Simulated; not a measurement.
# GeBaAg2S4, r2SCAN: a self-consistent calculation at fixed positions

Program: an electronic-structure code (development build), plane waves with its own PAW datasets. The cell is a known structure type with other elements put in, at an estimated volume. It was generated, and needn't be a real material.

## Input

Lengths are in Å, energies in eV and positions fractional. Keys for the starting density, mixing and convergence are left out.

```yaml
crystal:
  lattice:
    - [-3.41758, 3.516844, 3.996215]
    - [3.41758, -3.516844, 3.996215]
    - [3.41758, 3.516844, -3.996215]
  atoms:
    - { symbol: Ge, position: [0.5, 0.5, 0.0] }
    - { symbol: Ba, position: [0.0, 0.0, 0.0] }
    - { symbol: Ag, position: [0.7092, 0.2092, 0.5] }
    - { symbol: Ag, position: [0.2908, 0.7908, 0.5] }
    - { symbol: S, position: [0.85125, 0.85325, 0.384] }
    - { symbol: S, position: [0.46925, 0.46725, 0.616] }
    - { symbol: S, position: [0.14875, 0.53275, 0.002] }
    - { symbol: S, position: [0.53075, 0.14675, 0.998] }
kpoints:
  mp_grid: { grid: [4, 4, 4], shift: [0.0, 0.0, 0.0] }
magnetization:
  spin_polarized: false
scf:
  occupations: { method: fermi_dirac }
  lower_state_search: "off"
hamiltonian:
  pseudopotentials: { kind: paw }
  xc: r2scan
basis:
  ecutwfc: 500
```

## Result

- Free energy: -29105.9026 eV per cell, -3638.2378 eV per atom (its zero depends on the PAW datasets)
- Energy extrapolated to zero smearing: -29105.9023 eV per cell
- Valence electrons: 86
- k-points at the start of the run: 18
- Spin: not polarised

Electrons near each atom are the smooth valence density's integral over a sphere (radii in Å: Ge 1.40, Ba 1.40, Ag 1.40, S 1.32). The spheres may overlap, only waves up to 11 Å⁻¹ are summed, and the values aren't ionic charges.

| Atom | Electrons |
|---|---|
| Ge 1 | 13.16 |
| Ba 2 | 7.32 |
| Ag 3 | 18.02 |
| Ag 4 | 18.02 |
| S 5 | 5.37 |
| S 6 | 5.37 |
| S 7 | 5.37 |
| S 8 | 5.37 |

Long-wave Fourier components of the smooth valence density, as the integral over the cell of the density times exp(-iG·r), in electrons:

| h k l | d, Å | Re | Im |
|---|---|---|---|
| 0 1 -1 | 5.280 | -17.3 | 0.00 |
| 1 0 0 | 5.280 | -17.3 | 0.00 |
| 0 1 0 | 5.195 | -0.52 | 0.00 |
| 1 0 -1 | 5.195 | -0.52 | 0.00 |
| 0 0 1 | 4.902 | -11.9 | 0.00 |
| 1 -1 0 | 4.902 | -11.9 | 0.00 |
| 1 1 -1 | 3.996 | -16.4 | 0.00 |
| 1 -1 1 | 3.517 | 32.8 | 0.00 |
| 1 -1 -1 | 3.418 | 32.2 | 0.00 |
| 0 2 -1 | 3.097 | 35.2 | -8.80 |
| 1 1 0 | 3.097 | 35.2 | 8.80 |
| 1 1 -2 | 3.097 | 35.2 | 8.80 |
| 2 0 -1 | 3.097 | 35.2 | -8.80 |
| 0 1 -2 | 2.912 | 1.52 | -5.46 |

This state isn't known to be the ground state.
